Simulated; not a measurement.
# Pb2Yb6H3, r2SCAN: a self-consistent calculation at fixed positions

Program: an electronic-structure code (development build), plane waves with its own PAW datasets. The cell is a crystal's, with a point defect. It was generated, and needn't be a real material.

## Input

Lengths are in Å, energies in eV and positions fractional. Keys for the starting density, mixing and convergence are left out.

```yaml
crystal:
  lattice:
    - [4.436002, 5.639006, 0.026946]
    - [4.423717, -5.629434, -0.029314]
    - [0.001393, -0.025776, -5.088514]
  atoms:
    - { symbol: Pb, position: [0.718079, 0.334006, 0.696205] }
    - { symbol: Pb, position: [0.303726, 0.683321, 0.299608] }
    - { symbol: Yb, position: [0.113612, 0.90208, 0.713028] }
    - { symbol: Yb, position: [0.852831, 0.144055, 0.296008] }
    - { symbol: Yb, position: [0.584903, 0.844404, 0.768903] }
    - { symbol: Yb, position: [0.371714, 0.147655, 0.266715] }
    - { symbol: Yb, position: [0.822463, 0.591887, 0.275728] }
    - { symbol: Yb, position: [0.203054, 0.386445, 0.792521] }
    - { symbol: H, position: [0.124504, 0.141372, 0.97423] }
    - { symbol: H, position: [0.797115, 0.806782, 0.512706] }
    - { symbol: H, position: [0.154269, 0.153898, 0.547268] }
kpoints:
  mp_grid: { grid: [3, 3, 4], shift: [0.0, 0.0, 0.5] }
magnetization:
  spin_polarized: false
scf:
  occupations: { method: fermi_dirac }
  lower_state_search: standard
hamiltonian:
  pseudopotentials: { kind: paw }
  xc: r2scan
basis:
  ecutwfc: 500
```

## Result

- Free energy: -106729.3485 eV per cell, -9702.6680 eV per atom (its zero depends on the PAW datasets)
- Energy extrapolated to zero smearing: -106729.1180 eV per cell
- Valence electrons: 175
- k-points at the start of the run: 18
- Spin: not polarised

Electrons near each atom are the smooth valence density's integral over a sphere (radii in Å: Pb 1.40, Yb 1.40, H 0.66). The spheres may overlap, only waves up to 11 Å⁻¹ are summed, and the values aren't ionic charges.

| Atom | Electrons |
|---|---|
| Pb 1 | 12.27 |
| Pb 2 | 12.19 |
| Yb 3 | 22.13 |
| Yb 4 | 22.09 |
| Yb 5 | 22.03 |
| Yb 6 | 22.07 |
| Yb 7 | 22.10 |
| Yb 8 | 22.10 |
| H 9 | 0.73 |
| H 10 | 0.71 |
| H 11 | 0.76 |

Long-wave Fourier components of the smooth valence density, as its integral over the cell times exp(-iG·r), in electrons:

| h k l | d, Å | Re | Im |
|---|---|---|---|
| 1 0 0 | 6.972 | 6.71 | -2.90 |
| 0 1 0 | 6.957 | 12.2 | -6.37 |
| 1 -1 0 | 5.634 | -1.32 | -1.15 |
| 0 0 1 | 5.088 | -16.2 | 0.21 |
| 1 1 0 | 4.430 | -12.5 | -10.9 |
| 1 0 -1 | 4.122 | -25.8 | -6.04 |
| 0 1 1 | 4.120 | -22.2 | 3.89 |
| 1 0 1 | 4.099 | 14.8 | -9.13 |
| 0 1 -1 | 4.094 | 11.3 | -4.86 |
| 1 -1 -1 | 3.795 | 29.5 | 0.55 |
| 1 -1 1 | 3.757 | -19.2 | 20.8 |
| 2 0 0 | 3.486 | -36.2 | 6.72 |
| 0 2 0 | 3.479 | -11.4 | 0.31 |
| 2 -1 0 | 3.461 | 3.19 | -24.5 |

This state isn't known to be the ground state.
